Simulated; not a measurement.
# SeOs, revPBE: a self-consistent calculation at fixed positions

Program: an electronic-structure code (development build), plane waves with its own PAW datasets. The cell is a known structure type with other elements put in, at an estimated volume. It was generated, and needn't be a real material.

## Input

Lengths are in Å, energies in eV and positions fractional. Keys for the starting density, mixing and convergence are left out.

```yaml
crystal:
  lattice:
    - [3.431913, 0.0, 0.0]
    - [0.0, 3.431913, 0.0]
    - [0.0, 0.0, 3.431913]
  atoms:
    - { symbol: Se, position: [0.0, 0.0, 0.0] }
    - { symbol: Os, position: [0.5, 0.5, 0.5] }
kpoints:
  mp_grid: { grid: [5, 5, 5], shift: [0.5, 0.5, 0.5] }
magnetization:
  spin_polarized: false
scf:
  occupations: { method: methfessel_paxton, width: 0.0631 }
  lower_state_search: "off"
hamiltonian:
  pseudopotentials: { kind: paw }
  xc: revpbe
basis:
  ecutwfc: 420
```

## Result

- Free energy: -16864.6135 eV per cell, -8432.3067 eV per atom (its zero depends on the PAW datasets)
- Energy extrapolated to zero smearing: -16864.6128 eV per cell
- Valence electrons: 32
- k-points at the start of the run: 10
- Spin: not polarised

Electrons near each atom are the smooth valence density's integral over a sphere (radii in Å: Se 1.40, Os 1.40). The spheres may overlap, only waves up to 11 Å⁻¹ are summed, and the values aren't ionic charges.

| Atom | Electrons |
|---|---|
| Se 1 | 14.78 |
| Os 2 | 14.27 |

Long-wave Fourier components of the smooth valence density, as its integral over the cell times exp(-iG·r), in electrons:

| h k l | d, Å | Re | Im |
|---|---|---|---|
| 0 0 1 | 3.432 | 1.46 | 0.00 |
| 0 1 0 | 3.432 | 1.46 | 0.00 |
| 1 0 0 | 3.432 | 1.46 | 0.00 |
| 0 1 1 | 2.427 | 16.2 | 0.00 |
| 0 1 -1 | 2.427 | 16.2 | 0.00 |
| 1 0 1 | 2.427 | 16.2 | 0.00 |
| 1 0 -1 | 2.427 | 16.2 | 0.00 |
| 1 1 0 | 2.427 | 16.2 | 0.00 |
| 1 -1 0 | 2.427 | 16.2 | 0.00 |
| 1 1 1 | 1.981 | 2.64 | 0.00 |
| 1 1 -1 | 1.981 | 2.64 | 0.00 |
| 1 -1 1 | 1.981 | 2.64 | 0.00 |
| 1 -1 -1 | 1.981 | 2.64 | 0.00 |
| 0 0 2 | 1.716 | 10.3 | 0.00 |

This state isn't known to be the ground state.
